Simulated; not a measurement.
# O4Zn2Al2, a composed functional: a self-consistent calculation at fixed positions

Program: an electronic-structure code (development build), plane waves with its own PAW datasets. The cell is a known structure type with other elements put in, then strained and with its atoms displaced. It was generated, and needn't be a real material.

## Input

Lengths are in Å, energies in eV and positions fractional. Keys for the starting density, mixing and convergence are left out.

```yaml
crystal:
  lattice:
    - [2.381562, 4.24369, -0.053891]
    - [-2.409185, 4.259639, 0.089807]
    - [-2.523453, 1.44301, 4.434659]
  atoms:
    - { symbol: O, position: [0.486577, 0.52633, 0.992863] }
    - { symbol: O, position: [0.985599, 0.494679, 0.010255] }
    - { symbol: O, position: [0.523127, 0.987959, 0.025439] }
    - { symbol: O, position: [0.481932, 0.013652, 0.500498] }
    - { symbol: Zn, position: [0.126477, 0.77944, 0.37476] }
    - { symbol: Zn, position: [0.867375, 0.262503, 0.611422] }
    - { symbol: Al, position: [0.392968, 0.246596, 0.129477] }
    - { symbol: Al, position: [0.568145, 0.803677, 0.830601] }
kpoints:
  mp_grid: { grid: [5, 5, 4], shift: [0.0, 0.5, 0.0] }
magnetization:
  spin_polarized: false
scf:
  occupations: { method: fermi_dirac, width: 0.0224 }
  lower_state_search: "off"
hamiltonian:
  pseudopotentials: { kind: paw }
  xc:
    exchange: { pbe: { weight: 1.0, kappa: 0.512, mu: 0.2504 } }
    correlation: pbe
basis:
  ecutwfc: 420
```

## Result

- Free energy: -9994.0523 eV per cell, -1249.2565 eV per atom (its zero depends on the PAW datasets)
- Energy extrapolated to zero smearing: -9994.0507 eV per cell
- Valence electrons: 54
- k-points at the start of the run: 51
- Spin: not polarised

Electrons near each atom are the smooth valence density's integral over a sphere (radii in Å: O 0.95, Zn 1.40, Al 1.40). The spheres may overlap, only waves up to 11 Å⁻¹ are summed, and the values aren't ionic charges.

| Atom | Electrons |
|---|---|
| O 1 | 6.10 |
| O 2 | 5.92 |
| O 3 | 6.02 |
| O 4 | 6.02 |
| Zn 5 | 10.76 |
| Zn 6 | 10.78 |
| Al 7 | 8.16 |
| Al 8 | 8.35 |

Long-wave Fourier components of the smooth valence density, as its integral over the cell times exp(-iG·r), in electrons:

| h k l | d, Å | Re | Im |
|---|---|---|---|
| 0 0 1 | 4.351 | -2.12 | -1.36 |
| 0 1 1 | 4.047 | -0.03 | -0.21 |
| 1 1 0 | 4.033 | 2.44 | -2.45 |
| 1 0 0 | 3.910 | 0.71 | 0.22 |
| 1 0 -1 | 3.584 | -0.53 | 1.08 |
| 1 1 1 | 3.575 | -1.85 | 1.00 |
| 0 1 0 | 3.436 | 1.14 | 0.44 |
| 0 1 2 | 2.644 | -16.1 | -0.12 |
| 1 1 -1 | 2.579 | -15.6 | 0.92 |
| 1 0 1 | 2.511 | -15.3 | 0.18 |
| 1 2 1 | 2.445 | 14.7 | -1.36 |
| 2 1 0 | 2.432 | 14.9 | -2.46 |
| 1 -1 -1 | 2.392 | 14.7 | 2.96 |
| 1 0 -2 | 2.259 | -16.7 | 0.29 |

This state isn't known to be the ground state.
